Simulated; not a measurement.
# Hg2Ag2V2O8, a composed functional: a self-consistent calculation at fixed positions

Program: an electronic-structure code (development build), plane waves with its own PAW datasets. The cell is strained, with displaced atoms. It was generated, and needn't be a real material.

## Input

Lengths are in Å, energies in eV and positions fractional. Keys for the starting density, mixing and convergence are left out.

```yaml
crystal:
  lattice:
    - [0.002417, 5.651854, -0.004576]
    - [5.048065, -2.823772, -0.000443]
    - [0.579151, 0.006074, -7.22183]
  atoms:
    - { symbol: Hg, position: [0.996688, 0.998078, 0.513616] }
    - { symbol: Hg, position: [0.013909, 0.018746, 0.994151] }
    - { symbol: Ag, position: [0.631103, 0.276259, 0.239398] }
    - { symbol: Ag, position: [0.356105, 0.722579, 0.742739] }
    - { symbol: V, position: [0.681341, 0.359163, 0.757908] }
    - { symbol: V, position: [0.318879, 0.645778, 0.250431] }
    - { symbol: O, position: [0.349084, 0.280309, 0.756291] }
    - { symbol: O, position: [0.063928, 0.736222, 0.226417] }
    - { symbol: O, position: [0.919757, 0.743073, 0.748556] }
    - { symbol: O, position: [0.202216, 0.259042, 0.265322] }
    - { symbol: O, position: [0.474184, 0.726999, 0.45184] }
    - { symbol: O, position: [0.760576, 0.259478, 0.567214] }
    - { symbol: O, position: [0.764456, 0.242007, 0.949398] }
    - { symbol: O, position: [0.537492, 0.751225, 0.046363] }
kpoints:
  mp_grid: { grid: [4, 4, 3], shift: [0.5, 0.0, 0.5] }
magnetization:
  spin_polarized: false
scf:
  occupations: { method: fermi_dirac, width: 0.0696 }
  lower_state_search: "off"
hamiltonian:
  pseudopotentials: { kind: paw }
  xc: { exchange: { pbe: 0.38, rpbe: 0.62 }, correlation: lyp }
basis:
  ecutwfc: 420
```

## Result

- Free energy: -53185.1160 eV per cell, -3798.9369 eV per atom (its zero depends on the PAW datasets)
- Energy extrapolated to zero smearing: -53185.1159 eV per cell
- Valence electrons: 152
- k-points at the start of the run: 24
- Spin: not polarised

Electrons near each atom are the smooth valence density's integral over a sphere (radii in Å: Hg 1.40, Ag 1.40, V 1.40, O 0.95). The spheres may overlap, only waves up to 11 Å⁻¹ are summed, and the values aren't ionic charges.

| Atom | Electrons |
|---|---|
| Hg 1 | 18.51 |
| Hg 2 | 18.39 |
| Ag 3 | 17.84 |
| Ag 4 | 17.87 |
| V 5 | 14.56 |
| V 6 | 13.88 |
| O 7 | 5.68 |
| O 8 | 5.62 |
| O 9 | 5.63 |
| O 10 | 5.58 |
| O 11 | 5.69 |
| O 12 | 5.69 |
| O 13 | 5.72 |
| O 14 | 5.61 |

Long-wave Fourier components of the smooth valence density, as its integral over the cell times exp(-iG·r), in electrons:

| h k l | d, Å | Re | Im |
|---|---|---|---|
| 0 0 1 | 7.221 | 1.67 | 3.09 |
| 0 1 0 | 5.033 | 11.5 | -1.50 |
| 1 0 0 | 4.930 | 1.46 | 0.19 |
| 1 -1 0 | 4.927 | 2.95 | 1.19 |
| 0 1 1 | 4.294 | -6.87 | -1.95 |
| 1 0 1 | 4.151 | -3.64 | 3.55 |
| 1 -1 -1 | 4.144 | -1.07 | -3.55 |
| 1 -1 1 | 4.000 | 1.27 | 0.02 |
| 1 0 -1 | 3.996 | 3.82 | 0.92 |
| 0 1 -1 | 3.982 | 8.24 | -4.24 |
| 0 0 2 | 3.611 | -22.3 | -4.47 |
| 0 1 2 | 3.053 | 42.7 | -2.06 |
| 1 0 2 | 2.971 | 36.4 | 12.9 |
| 1 -1 -2 | 2.966 | 35.7 | 14.9 |

This state isn't known to be the ground state.
